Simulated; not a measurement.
# Cl2, PBE: a self-consistent calculation at fixed positions

Program: an electronic-structure code (development build), plane waves with its own PAW datasets. The system is an isolated atom, molecule or cluster in a periodic box.

## Input

Lengths are in Å, energies in eV and positions fractional. Keys for the starting density, mixing and convergence are left out.

```yaml
crystal:
  lattice:
    - [9.799439, 0.0, 0.0]
    - [0.0, 8.131706, 0.0]
    - [0.0, 0.0, 7.077516]
  atoms:
    - { symbol: Cl, position: [0.889295, 0.70635, 0.808354] }
    - { symbol: Cl, position: [0.907583, 0.951412, 0.817771] }
kpoints:
  mp_grid: { grid: [1, 1, 1], shift: [0.0, 0.0, 0.0] }
magnetization:
  spin_polarized: false
scf:
  occupations: { method: fermi_dirac }
  lower_state_search: "off"
hamiltonian:
  pseudopotentials: { kind: paw }
  xc: pbe
basis:
  ecutwfc: 420
```

## Result

- Free energy: -2158.8805 eV per cell, -1079.4403 eV per atom (its zero depends on the PAW datasets)
- Energy extrapolated to zero smearing: -2158.8805 eV per cell
- Valence electrons: 14
- k-points at the start of the run: 1
- Spin: not polarised

Electrons near each atom are the smooth valence density's integral over a sphere (radii in Å: Cl 1.28). The spheres may overlap, only waves up to 11 Å⁻¹ are summed, and the values aren't ionic charges.

| Atom | Electrons |
|---|---|
| Cl 1 | 6.20 |
| Cl 2 | 6.20 |

Long-wave Fourier components of the smooth valence density, as its integral over the cell times exp(-iG·r), in electrons:

| h k l | d, Å | Re | Im |
|---|---|---|---|
| 1 0 0 | 9.799 | 10.4 | 7.74 |
| 0 1 0 | 8.132 | 4.36 | 8.06 |
| 0 0 1 | 7.077 | 4.70 | 11.2 |
| 1 1 0 | 6.258 | -1.15 | 7.99 |
| 1 -1 0 | 6.258 | 8.15 | -3.81 |
| 1 0 1 | 5.738 | -2.71 | 11.0 |
| 1 0 -1 | 5.738 | 9.75 | -5.80 |
| 0 1 1 | 5.339 | -4.89 | 6.06 |
| 0 1 -1 | 5.339 | 8.19 | -0.82 |
| 2 0 0 | 4.900 | 3.03 | 10.0 |
| 1 1 1 | 4.688 | -6.62 | 1.72 |
| 1 1 -1 | 4.688 | 6.25 | 3.73 |
| 1 -1 1 | 4.688 | 5.96 | 5.41 |
| 1 -1 -1 | 4.688 | -0.31 | -7.66 |

This state isn't known to be the ground state.
